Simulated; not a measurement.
# ScN, r2SCAN: a self-consistent calculation at fixed positions

Program: an electronic-structure code (development build), plane waves with its own PAW datasets. The cell matches entry 9008712 of the Crystallography Open Database, at 1.016 times its volume per atom.

## Input

Lengths are in Å, energies in eV and positions fractional. Keys for the starting density, mixing and convergence are left out.

```yaml
crystal:
  lattice:
    - [0.0, 2.23212438, 2.23212438]
    - [2.23212438, 0.0, 2.23212438]
    - [2.23212438, 2.23212438, 0.0]
  atoms:
    - { symbol: Sc, position: [0.0, 0.0, 0.0] }
    - { symbol: "N", position: [0.5, 0.5, 0.5] }
kpoints:
  mp_grid: { grid: [7, 7, 7], shift: [0.0, 0.0, 0.0] }
magnetization:
  spin_polarized: false
scf:
  occupations: { method: fermi_dirac }
  lower_state_search: "off"
hamiltonian:
  pseudopotentials: { kind: paw }
  xc: r2scan
basis:
  ecutwfc: 500
```

## Result

- Free energy: -2529.7712 eV per cell, -1264.8856 eV per atom (its zero depends on the PAW datasets)
- Energy extrapolated to zero smearing: -2529.7702 eV per cell
- Valence electrons: 16
- k-points at the start of the run: 20
- Spin: not polarised

Electrons near each atom are the smooth valence density's integral over a sphere (radii in Å: Sc 1.40, N 1.02). The spheres may overlap, only waves up to 11 Å⁻¹ are summed, and the values aren't ionic charges.

| Atom | Electrons |
|---|---|
| Sc 1 | 9.99 |
| N 2 | 4.99 |

Long-wave Fourier components of the smooth valence density, as its integral over the cell times exp(-iG·r), in electrons:

| h k l | d, Å | Re | Im |
|---|---|---|---|
| 0 0 1 | 2.577 | 2.44 | 0.00 |
| 0 1 0 | 2.577 | 2.44 | 0.00 |
| 1 0 0 | 2.577 | 2.44 | 0.00 |
| 1 1 1 | 2.577 | 2.44 | 0.00 |
| 0 1 1 | 2.232 | 7.25 | 0.00 |
| 1 0 1 | 2.232 | 7.25 | 0.00 |
| 1 1 0 | 2.232 | 7.25 | 0.00 |
| 0 1 -1 | 1.578 | 3.83 | 0.00 |
| 1 0 -1 | 1.578 | 3.83 | 0.00 |
| 1 1 2 | 1.578 | 3.83 | 0.00 |
| 1 2 1 | 1.578 | 3.83 | 0.00 |
| 1 -1 0 | 1.578 | 3.83 | 0.00 |
| 2 1 1 | 1.578 | 3.83 | 0.00 |
| 0 1 2 | 1.346 | 1.10 | 0.00 |

This state isn't known to be the ground state.
